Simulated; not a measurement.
# SrNiO3, a composed functional: a self-consistent calculation at fixed positions

Program: an electronic-structure code (development build), plane waves with its own PAW datasets. The cell is a known structure type with other elements put in, at an estimated volume. It was generated, and needn't be a real material.

## Input

Lengths are in Å, energies in eV and positions fractional. Keys for the starting density, mixing and convergence are left out.

```yaml
crystal:
  lattice:
    - [-3.78972448, 0.0, 0.0]
    - [0.0, -2.69970781, 2.70927009]
    - [0.0, 2.69970781, 2.70927009]
  atoms:
    - { symbol: Sr, position: [0.0, 0.0, 0.0] }
    - { symbol: Ni, position: [0.5, 0.517, 0.517], spin: 2.0 }
    - { symbol: O, position: [0.0, 0.489, 0.489] }
    - { symbol: O, position: [0.5, 0.99233, 0.50453] }
    - { symbol: O, position: [0.5, 0.50453, 0.99233] }
kpoints:
  mp_grid: { grid: [5, 5, 5], shift: [0, 0, 0] }
magnetization:
  spin_polarized: true
scf:
  occupations: { method: fermi_dirac }
hamiltonian:
  pseudopotentials: { kind: paw }
  xc: { exchange: pbe, correlation: pbe, exx: { coeff: 0.304 } }
basis:
  ecutwfc: 420
```

## Result

- Free energy: -11086.3426 eV per cell, -2217.2685 eV per atom (its zero depends on the PAW datasets)
- Energy extrapolated to zero smearing: -11086.3403 eV per cell
- Valence electrons: 46
- k-points at the start of the run: 27
- Spin: collinear
- Total spin moment of the cell: about 0.0 μB

Electrons near each atom are the smooth valence density's integral over a sphere (radii in Å: Sr 1.40, Ni 1.38, O 0.95). The spheres may overlap, only waves up to 11 Å⁻¹ are summed, and the values aren't ionic charges. The spin moments are the program's own, from other spheres that don't overlap.

| Atom | Electrons | Spin moment, μB |
|---|---|---|
| Sr 1 | 8.08 | 0.01 |
| Ni 2 | 18.66 | 1.06 |
| O 3 | 5.66 | -0.37 |
| O 4 | 5.67 | -0.34 |
| O 5 | 5.67 | -0.34 |

Long-wave Fourier components of the smooth valence density, as the integral over the cell of the density times exp(-iG·r), in electrons:

| h k l | d, Å | Re | Im |
|---|---|---|---|
| 0 0 1 | 3.825 | -13.6 | 1.61 |
| 0 1 0 | 3.825 | -13.6 | 1.61 |
| 1 0 0 | 3.790 | -13.7 | 0.00 |
| 0 1 1 | 2.709 | 12.2 | -2.31 |
| 0 1 -1 | 2.700 | 12.5 | 0.00 |
| 1 0 1 | 2.692 | 12.4 | -1.98 |
| 1 0 -1 | 2.692 | 12.4 | 1.98 |
| 1 1 0 | 2.692 | 12.4 | -1.98 |
| 1 -1 0 | 2.692 | 12.4 | 1.98 |
| 1 1 1 | 2.204 | 2.11 | 3.03 |
| 1 -1 -1 | 2.204 | 2.11 | -3.03 |
| 1 1 -1 | 2.199 | 1.87 | 0.00 |
| 1 -1 1 | 2.199 | 1.87 | 0.00 |
| 0 0 2 | 1.912 | 20.2 | -1.63 |

This state isn't known to be the ground state.
